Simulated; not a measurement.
# C2H4Cl2F, r2SCAN: a self-consistent calculation at fixed positions

Program: an electronic-structure code (development build), plane waves with its own PAW datasets. The cell is a crystal's, with a point defect. It was generated, and needn't be a real material.

## Input

Lengths are in Å, energies in eV and positions fractional. Keys for the starting density, mixing and convergence are left out.

```yaml
crystal:
  lattice:
    - [6.849874, -0.294164, -0.05751]
    - [-0.180286, 3.933492, 0.045445]
    - [-1.628117, 0.120434, 4.690264]
  atoms:
    - { symbol: C, position: [0.187863, 0.8461, 0.318689] }
    - { symbol: C, position: [0.800814, 0.363517, 0.637247] }
    - { symbol: H, position: [0.151235, 0.597269, 0.29149] }
    - { symbol: H, position: [0.858731, 0.105627, 0.713354] }
    - { symbol: H, position: [0.263566, 0.887907, 0.591347] }
    - { symbol: H, position: [0.708914, 0.3939, 0.396703] }
    - { symbol: Cl, position: [0.386679, 0.022045, 0.179789] }
    - { symbol: Cl, position: [0.643277, 0.50299, 0.837989] }
    - { symbol: F, position: [0.017464, 0.034834, 0.245079] }
kpoints:
  mp_grid: { grid: [3, 5, 4], shift: [0.5, 0.0, 0.0] }
magnetization:
  spin_polarized: false
scf:
  occupations: { method: fermi_dirac }
  lower_state_search: "off"
hamiltonian:
  pseudopotentials: { kind: paw }
  xc: r2scan
total_charge: 1
basis:
  ecutwfc: 500
```

## Result

- Free energy: -3542.1658 eV per cell, -393.5740 eV per atom (its zero depends on the PAW datasets)
- Energy extrapolated to zero smearing: -3542.1507 eV per cell
- Valence electrons: 32
- k-points at the start of the run: 31
- Spin: not polarised

Electrons near each atom are the smooth valence density's integral over a sphere (radii in Å: C 1.06, H 0.66, Cl 1.28, F 0.96). The spheres may overlap, only waves up to 11 Å⁻¹ are summed, and the values aren't ionic charges.

| Atom | Electrons |
|---|---|
| C 1 | 4.58 |
| C 2 | 3.74 |
| H 3 | 1.00 |
| H 4 | 0.79 |
| H 5 | 0.67 |
| H 6 | 0.76 |
| Cl 7 | 6.23 |
| Cl 8 | 6.09 |
| F 9 | 6.82 |

Long-wave Fourier components of the smooth valence density, as its integral over the cell times exp(-iG·r), in electrons:

| h k l | d, Å | Re | Im |
|---|---|---|---|
| 1 0 0 | 6.438 | 1.49 | -0.08 |
| 0 0 1 | 4.676 | 0.15 | -7.24 |
| 1 0 -1 | 4.579 | 7.89 | 5.73 |
| 0 1 0 | 3.921 | 5.65 | -1.64 |
| 1 -1 0 | 3.469 | 0.47 | -8.58 |
| 1 0 1 | 3.296 | -12.4 | -5.18 |
| 1 1 0 | 3.241 | 9.44 | -9.44 |
| 2 0 0 | 3.219 | -0.06 | -1.51 |
| 2 0 -1 | 3.196 | 1.48 | 6.26 |
| 1 -1 -1 | 3.096 | 3.96 | 0.77 |
| 0 1 1 | 3.037 | 1.84 | -11.9 |
| 0 1 -1 | 2.973 | -1.32 | 11.6 |
| 1 1 -1 | 2.873 | -2.84 | 1.14 |
| 2 -1 -1 | 2.595 | -0.65 | 6.44 |

This state isn't known to be the ground state.
